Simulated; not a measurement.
# Nb2Pd5, r2SCAN: a self-consistent calculation at fixed positions

Program: an electronic-structure code (development build), plane waves with its own PAW datasets. The cell is a crystal's, with a point defect. It was generated, and needn't be a real material.

## Input

Lengths are in Å, energies in eV and positions fractional. Keys for the starting density, mixing and convergence are left out.

```yaml
crystal:
  lattice:
    - [-1.966467, 1.908472, 3.901496]
    - [4.011707, 0.022725, 0.027589]
    - [2.011916, 5.828873, -3.930049]
  atoms:
    - { symbol: Nb, position: [0.013639, 0.016796, 0.983156] }
    - { symbol: Nb, position: [0.520047, 0.987248, 0.524035] }
    - { symbol: Pd, position: [0.138054, 0.204444, 0.663827] }
    - { symbol: Pd, position: [0.61498, 0.294158, 0.1002] }
    - { symbol: Pd, position: [0.380159, 0.771715, 0.900635] }
    - { symbol: Pd, position: [0.923243, 0.74581, 0.354159] }
    - { symbol: Pd, position: [0.319753, 0.468597, 0.249652] }
kpoints:
  mp_grid: { grid: [4, 5, 3], shift: [0.0, 0.0, 0.5] }
magnetization:
  spin_polarized: false
scf:
  occupations: { method: fermi_dirac }
  lower_state_search: "off"
hamiltonian:
  pseudopotentials: { kind: paw }
  xc: r2scan
basis:
  ecutwfc: 500
```

## Result

- Free energy: -44055.5562 eV per cell, -6293.6509 eV per atom (its zero depends on the PAW datasets)
- Energy extrapolated to zero smearing: -44055.4978 eV per cell
- Valence electrons: 116
- k-points at the start of the run: 31
- Spin: not polarised

Electrons near each atom are the smooth valence density's integral over a sphere (radii in Å: Nb 1.40, Pd 1.40). The spheres may overlap, only waves up to 11 Å⁻¹ are summed, and the values aren't ionic charges.

| Atom | Electrons |
|---|---|
| Nb 1 | 11.39 |
| Nb 2 | 11.04 |
| Pd 3 | 17.51 |
| Pd 4 | 17.62 |
| Pd 5 | 17.69 |
| Pd 6 | 17.40 |
| Pd 7 | 17.62 |

Long-wave Fourier components of the smooth valence density, as its integral over the cell times exp(-iG·r), in electrons:

| h k l | d, Å | Re | Im |
|---|---|---|---|
| 0 0 1 | 6.960 | 8.27 | -12.6 |
| 1 0 0 | 4.317 | -5.27 | -17.3 |
| 1 0 -1 | 3.922 | -24.2 | -4.21 |
| 0 1 0 | 3.592 | 4.47 | -1.90 |
| 1 -1 -1 | 3.551 | 8.37 | 5.23 |
| 0 1 1 | 3.495 | 0.44 | 18.6 |
| 0 0 2 | 3.480 | 0.62 | 0.36 |
| 1 0 1 | 3.459 | 0.02 | 2.94 |
| 1 -1 0 | 3.445 | 9.73 | 2.09 |
| 0 1 -1 | 2.956 | -5.85 | -21.0 |
| 1 -1 -2 | 2.941 | -14.8 | -3.36 |
| 1 0 -2 | 2.915 | -8.44 | 6.29 |
| 0 1 2 | 2.801 | -19.2 | 5.07 |
| 1 -1 1 | 2.768 | -19.4 | -3.99 |

This state isn't known to be the ground state.
